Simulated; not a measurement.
# Sc3OsC4, revPBE0: a self-consistent calculation at fixed positions

Program: an electronic-structure code (development build), plane waves with its own PAW datasets. The cell matches entry 4302611 of the Crystallography Open Database, at 0.973 times its volume per atom.

## Input

Lengths are in Å, energies in eV and positions fractional. Keys for the starting density, mixing and convergence are left out.

```yaml
crystal:
  lattice:
    - [0.0, 4.438485, 0.0]
    - [3.29671, 0.0, 0.0]
    - [1.648355, 2.219243, -6.122066]
  atoms:
    - { symbol: Sc, position: [0.5, 0.0, 0.0] }
    - { symbol: Sc, position: [0.19096, 0.19096, 0.61808] }
    - { symbol: Sc, position: [0.80904, 0.80904, 0.38192] }
    - { symbol: Os, position: [0.0, 0.5, 0.0] }
    - { symbol: C, position: [0.53279, 0.37139, 0.25722] }
    - { symbol: C, position: [0.20999, 0.37139, 0.25722] }
    - { symbol: C, position: [0.46721, 0.62861, 0.74278] }
    - { symbol: C, position: [0.79001, 0.62861, 0.74278] }
kpoints:
  mp_grid: { grid: [3, 4, 2], shift: [0, 0, 0] }
magnetization:
  spin_polarized: false
scf:
  occupations: { method: fermi_dirac, width: 0.0238 }
hamiltonian:
  pseudopotentials: { kind: paw }
  xc: revpbe0
basis:
  ecutwfc: 420
```

## Result

The hybrid ran on the mesh above. Its free energy and density were then corrected to a 4×6×3 mesh, by adding the change that a revPBE run showed between the two meshes.

- Free energy: -18816.4065 eV per cell, -2352.0508 eV per atom (its zero depends on the PAW datasets)
- Valence electrons: 65
- k-points at the start of the run: 14
- Spin: not polarised

Electrons near each atom are the smooth valence density's integral over a sphere (radii in Å: Sc 1.40, Os 1.40, C 1.06). The spheres may overlap, only waves up to 11 Å⁻¹ are summed, and the values aren't ionic charges.

| Atom | Electrons |
|---|---|
| Sc 1 | 10.05 |
| Sc 2 | 9.90 |
| Sc 3 | 9.90 |
| Os 4 | 15.25 |
| C 5 | 4.21 |
| C 6 | 4.21 |
| C 7 | 4.21 |
| C 8 | 4.21 |

Long-wave Fourier components of the smooth valence density, as its integral over the cell times exp(-iG·r), in electrons:

| h k l | d, Å | Re | Im |
|---|---|---|---|
| 0 0 1 | 6.122 | 8.75 | 0.00 |
| 1 0 0 | 4.173 | 5.23 | 0.00 |
| 1 0 1 | 4.173 | 5.23 | 0.00 |
| 0 1 0 | 3.183 | -5.07 | 0.00 |
| 0 1 1 | 3.183 | -5.07 | 0.00 |
| 0 0 2 | 3.061 | 7.32 | 0.00 |
| 1 0 2 | 3.004 | -4.86 | 0.00 |
| 1 0 -1 | 3.004 | -4.86 | 0.00 |
| 1 1 1 | 2.647 | 2.17 | 0.00 |
| 1 -1 0 | 2.647 | 2.16 | 0.00 |
| 0 1 2 | 2.565 | -5.79 | 0.00 |
| 0 1 -1 | 2.565 | -5.79 | 0.00 |
| 1 1 0 | 2.429 | -19.9 | 0.00 |
| 1 1 2 | 2.429 | -19.9 | 0.00 |

This state isn't known to be the ground state.
